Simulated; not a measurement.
# Mg4Pt2Si2, a composed functional: a self-consistent calculation at fixed positions

Program: an electronic-structure code (development build), plane waves with its own PAW datasets. The cell matches entry 9007784 of the Crystallography Open Database, at 0.987 times its volume per atom.

## Input

Lengths are in Å, energies in eV and positions fractional. Keys for the starting density, mixing and convergence are left out.

```yaml
crystal:
  lattice:
    - [2.117812, 3.668156, 0.0]
    - [-2.117812, 3.668156, 0.0]
    - [0.0, 0.0, 8.505102]
  atoms:
    - { symbol: Mg, position: [0.33333, 0.33334, 0.5782] }
    - { symbol: Mg, position: [0.66666, 0.66667, 0.0782] }
    - { symbol: Mg, position: [0.33333, 0.33334, 0.9218] }
    - { symbol: Mg, position: [0.66667, 0.66667, 0.4218] }
    - { symbol: Pt, position: [0.33333, 0.33334, 0.25] }
    - { symbol: Pt, position: [0.66666, 0.66667, 0.75] }
    - { symbol: Si, position: [0.0, 0.0, 0.25] }
    - { symbol: Si, position: [0.0, 0.0, 0.75] }
kpoints:
  mp_grid: { grid: [5, 5, 2], shift: [0.0, 0.0, 0.5] }
magnetization:
  spin_polarized: false
scf:
  occupations: { method: fermi_dirac, width: 0.0273 }
  lower_state_search: "off"
hamiltonian:
  pseudopotentials: { kind: paw }
  xc: { exchange: rpbe, correlation: vwn5 }
basis:
  ecutwfc: 420
```

## Result

- Free energy: -34324.5535 eV per cell, -4290.5692 eV per atom (its zero depends on the PAW datasets)
- Energy extrapolated to zero smearing: -34324.5486 eV per cell
- Valence electrons: 84
- k-points at the start of the run: 5
- Spin: not polarised

Electrons near each atom are the smooth valence density's integral over a sphere (radii in Å: Mg 1.40, Pt 1.40, Si 1.40). The spheres may overlap, only waves up to 11 Å⁻¹ are summed, and the values aren't ionic charges.

| Atom | Electrons |
|---|---|
| Mg 1 | 9.13 |
| Mg 2 | 9.13 |
| Mg 3 | 9.13 |
| Mg 4 | 9.13 |
| Pt 5 | 17.31 |
| Pt 6 | 17.31 |
| Si 7 | 3.61 |
| Si 8 | 3.61 |

Long-wave Fourier components of the smooth valence density, as its integral over the cell times exp(-iG·r), in electrons:

| h k l | d, Å | Re | Im |
|---|---|---|---|
| 0 0 2 | 4.253 | -14.2 | 0.00 |
| 0 1 0 | 3.668 | -24.8 | 0.00 |
| 1 1 0 | 3.668 | -24.8 | 0.00 |
| 1 0 0 | 3.668 | -24.8 | 0.00 |
| 0 1 1 | 3.368 | -8.67 | 0.00 |
| 0 1 -1 | 3.368 | 8.67 | 0.00 |
| 1 1 1 | 3.368 | 8.67 | 0.00 |
| 1 1 -1 | 3.368 | -8.67 | 0.00 |
| 1 0 1 | 3.368 | -8.67 | 0.00 |
| 1 0 -1 | 3.368 | 8.67 | 0.00 |
| 0 1 2 | 2.778 | 0.74 | 0.00 |
| 0 1 -2 | 2.778 | 0.74 | 0.00 |
| 1 0 2 | 2.778 | 0.74 | 0.00 |
| 1 0 -2 | 2.778 | 0.74 | 0.00 |

This state isn't known to be the ground state.
